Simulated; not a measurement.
# CuZr2, PBE: a self-consistent calculation at fixed positions

Program: an electronic-structure code (development build), plane waves with its own PAW datasets. The cell matches entry 1524981 of the Crystallography Open Database, at 1.011 times its volume per atom.

## Input

Lengths are in Å, energies in eV and positions fractional. Keys for the starting density, mixing and convergence are left out.

```yaml
crystal:
  lattice:
    - [0.0, 3.232512, 0.0]
    - [3.232512, 0.0, 0.0]
    - [1.616256, 1.616256, -5.61263]
  atoms:
    - { symbol: Cu, position: [0.0, 0.0, 0.0] }
    - { symbol: Zr, position: [0.34, 0.34, 0.32] }
    - { symbol: Zr, position: [0.66, 0.66, 0.68] }
kpoints:
  mp_grid: { grid: [6, 6, 3], shift: [0.0, 0.0, 0.5] }
magnetization:
  spin_polarized: false
scf:
  occupations: { method: fermi_dirac }
  lower_state_search: "off"
hamiltonian:
  pseudopotentials: { kind: paw }
  xc: pbe
basis:
  ecutwfc: 420
```

## Result

- Free energy: -14993.2425 eV per cell, -4997.7475 eV per atom (its zero depends on the PAW datasets)
- Energy extrapolated to zero smearing: -14993.2104 eV per cell
- Valence electrons: 43
- k-points at the start of the run: 34
- Spin: not polarised

Electrons near each atom are the smooth valence density's integral over a sphere (radii in Å: Cu 1.40, Zr 1.40). The spheres may overlap, only waves up to 11 Å⁻¹ are summed, and the values aren't ionic charges.

| Atom | Electrons |
|---|---|
| Cu 1 | 18.59 |
| Zr 2 | 10.07 |
| Zr 3 | 10.07 |

Long-wave Fourier components of the smooth valence density, as its integral over the cell times exp(-iG·r), in electrons:

| h k l | d, Å | Re | Im |
|---|---|---|---|
| 0 0 1 | 5.613 | 9.26 | 0.00 |
| 0 1 0 | 3.106 | 8.25 | 0.00 |
| 0 1 1 | 3.106 | 8.25 | 0.00 |
| 1 0 0 | 3.106 | 8.25 | 0.00 |
| 1 0 1 | 3.106 | 8.25 | 0.00 |
| 0 0 2 | 2.806 | 7.29 | 0.00 |
| 0 1 2 | 2.446 | 21.9 | 0.00 |
| 0 1 -1 | 2.446 | 21.9 | 0.00 |
| 1 0 2 | 2.446 | 21.9 | 0.00 |
| 1 0 -1 | 2.446 | 21.9 | 0.00 |
| 1 1 1 | 2.286 | 20.5 | 0.00 |
| 1 -1 0 | 2.286 | 20.5 | 0.00 |
| 1 1 0 | 2.117 | 8.87 | 0.00 |
| 1 1 2 | 2.117 | 8.87 | 0.00 |

This state isn't known to be the ground state.
